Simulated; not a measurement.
# Pb2Ti2O6, PBE +U: a self-consistent calculation at fixed positions

Program: an electronic-structure code (development build), plane waves with its own PAW datasets. The cell matches entry 2107534 of the Crystallography Open Database, at 1.007 times its volume per atom.

## Input

Lengths are in Å, energies in eV and positions fractional. Keys for the starting density, mixing and convergence are left out.

```yaml
crystal:
  lattice:
    - [3.98223782, 3.98223782, 0.0]
    - [3.98223782, -3.98223782, 0.0]
    - [0.0, 0.0, 3.98223782]
  atoms:
    - { symbol: Pb, position: [0.0, 0.0, 0.0] }
    - { symbol: Pb, position: [0.5, 0.5, 0.0] }
    - { symbol: Ti, position: [0.0, 0.5, 0.5] }
    - { symbol: Ti, position: [0.5, 0.0, 0.5] }
    - { symbol: O, position: [0.25, 0.75, 0.5] }
    - { symbol: O, position: [0.75, 0.25, 0.5] }
    - { symbol: O, position: [0.25, 0.25, 0.5] }
    - { symbol: O, position: [0.75, 0.75, 0.5] }
    - { symbol: O, position: [0.0, 0.5, 0.0] }
    - { symbol: O, position: [0.5, 0.0, 0.0] }
kpoints:
  mp_grid: { grid: [3, 3, 5], shift: [0.5, 0.5, 0.5] }
magnetization:
  spin_polarized: true
scf:
  occupations: { method: methfessel_paxton, width: 0.0188 }
hamiltonian:
  pseudopotentials: { kind: paw }
  xc: pbe
  hubbard:
    projectors: atomic
    sites: [{ species: Ti, l: d, u: 1.84, j: 0.84 }]
basis:
  ecutwfc: 420
```

## Result

- Free energy: -32222.3806 eV per cell, -3222.2381 eV per atom (its zero depends on the PAW datasets)
- Energy extrapolated to zero smearing: -32222.3806 eV per cell
- Valence electrons: 88
- k-points at the start of the run: 9
- Spin: collinear, with every site's spin moment under 0.01 μB

Electrons near each atom are the smooth valence density's integral over a sphere (radii in Å: Pb 1.40, Ti 1.40, O 0.95). The spheres may overlap, only waves up to 11 Å⁻¹ are summed, and the values aren't ionic charges.

| Atom | Electrons |
|---|---|
| Pb 1 | 11.76 |
| Pb 2 | 11.76 |
| Ti 3 | 11.71 |
| Ti 4 | 11.71 |
| O 5 | 5.68 |
| O 6 | 5.68 |
| O 7 | 5.68 |
| O 8 | 5.68 |
| O 9 | 5.68 |
| O 10 | 5.68 |

Long-wave Fourier components of the smooth valence density, as its integral over the cell times exp(-iG·r), in electrons:

| h k l | d, Å | Re | Im |
|---|---|---|---|
| 1 1 0 | 3.982 | -8.70 | 0.00 |
| 0 0 1 | 3.982 | -8.70 | 0.00 |
| 1 -1 0 | 3.982 | -8.70 | 0.00 |
| 0 2 0 | 2.816 | 18.8 | 0.00 |
| 1 1 1 | 2.816 | 18.8 | 0.00 |
| 1 1 -1 | 2.816 | 18.8 | 0.00 |
| 1 -1 1 | 2.816 | 18.8 | 0.00 |
| 1 -1 -1 | 2.816 | 18.8 | 0.00 |
| 2 0 0 | 2.816 | 18.8 | 0.00 |
| 2 0 1 | 2.299 | 21.2 | 0.00 |
| 2 0 -1 | 2.299 | 21.2 | 0.00 |
| 0 2 1 | 2.299 | 21.2 | 0.00 |
| 0 2 -1 | 2.299 | 21.2 | 0.00 |
| 2 2 0 | 1.991 | 36.1 | 0.00 |

This state isn't known to be the ground state.
